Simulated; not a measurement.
# K7F8, PBE: a self-consistent calculation at fixed positions

Program: an electronic-structure code (development build), plane waves with its own PAW datasets. The cell is a crystal's, with a point defect. It was generated, and needn't be a real material.

## Input

Lengths are in Å, energies in eV and positions fractional. Keys for the starting density, mixing and convergence are left out.

```yaml
crystal:
  lattice:
    - [0.0, 5.29840341, 5.29840341]
    - [5.29840341, 0.0, 5.29840341]
    - [5.29840341, 5.29840341, 0.0]
  atoms:
    - { symbol: K, position: [0.0, 0.0, 0.5] }
    - { symbol: K, position: [0.0, 0.5, 0.0] }
    - { symbol: K, position: [0.0, 0.5, 0.5] }
    - { symbol: K, position: [0.5, 0.0, 0.0] }
    - { symbol: K, position: [0.5, 0.0, 0.5] }
    - { symbol: K, position: [0.5, 0.5, 0.0] }
    - { symbol: K, position: [0.5, 0.5, 0.5] }
    - { symbol: F, position: [0.25, 0.25, 0.25] }
    - { symbol: F, position: [0.25, 0.25, 0.75], spin: 0.1667 }
    - { symbol: F, position: [0.25, 0.75, 0.25], spin: 0.1667 }
    - { symbol: F, position: [0.25, 0.75, 0.75], spin: 0.1667 }
    - { symbol: F, position: [0.75, 0.25, 0.25], spin: 0.1667 }
    - { symbol: F, position: [0.75, 0.25, 0.75], spin: 0.1667 }
    - { symbol: F, position: [0.75, 0.75, 0.25], spin: 0.1667 }
    - { symbol: F, position: [0.75, 0.75, 0.75] }
kpoints:
  mp_grid: { grid: [3, 3, 3], shift: [0.0, 0.0, 0.0] }
magnetization:
  spin_polarized: true
scf:
  occupations: { method: fermi_dirac }
hamiltonian:
  pseudopotentials: { kind: paw }
  xc: pbe
basis:
  ecutwfc: 420
```

## Result

- Free energy: -17246.7539 eV per cell, -1149.7836 eV per atom (its zero depends on the PAW datasets)
- Energy extrapolated to zero smearing: -17246.5567 eV per cell
- Valence electrons: 119
- k-points at the start of the run: 4
- Spin: collinear
- Total spin moment of the cell: about 0.6 μB

Electrons near each atom are the smooth valence density's integral over a sphere (radii in Å: K 1.40, F 0.96). The spheres may overlap, only waves up to 11 Å⁻¹ are summed, and the values aren't ionic charges. The spin moments are the program's own, from other spheres that don't overlap.

| Atom | Electrons | Spin moment, μB |
|---|---|---|
| K 1 | 7.87 | 0.00 |
| K 2 | 7.87 | 0.00 |
| K 3 | 7.87 | 0.00 |
| K 4 | 7.87 | 0.00 |
| K 5 | 7.87 | 0.00 |
| K 6 | 7.87 | 0.00 |
| K 7 | 7.88 | 0.00 |
| F 8 | 6.68 | 0.00 |
| F 9 | 6.63 | 0.09 |
| F 10 | 6.63 | 0.09 |
| F 11 | 6.63 | 0.09 |
| F 12 | 6.63 | 0.09 |
| F 13 | 6.63 | 0.09 |
| F 14 | 6.63 | 0.09 |
| F 15 | 6.68 | 0.00 |

Long-wave Fourier components of the smooth valence density, as its integral over the cell times exp(-iG·r), in electrons:

| h k l | d, Å | Re | Im |
|---|---|---|---|
| 1 1 1 | 6.118 | -7.40 | 0.00 |
| 0 0 1 | 6.118 | -7.40 | 0.00 |
| 0 1 0 | 6.118 | -7.40 | 0.00 |
| 1 0 0 | 6.118 | -7.40 | 0.00 |
| 0 1 1 | 5.298 | -7.11 | 0.00 |
| 1 0 1 | 5.298 | -7.11 | 0.00 |
| 1 1 0 | 5.298 | -7.11 | 0.00 |
| 1 1 2 | 3.747 | -5.93 | 0.00 |
| 1 -1 0 | 3.747 | -5.93 | 0.00 |
| 0 1 -1 | 3.747 | -5.93 | 0.00 |
| 1 0 -1 | 3.747 | -5.93 | 0.00 |
| 1 2 1 | 3.747 | -5.93 | 0.00 |
| 2 1 1 | 3.747 | -5.93 | 0.00 |
| 1 -1 1 | 3.195 | -5.34 | 0.00 |

This state isn't known to be the ground state.
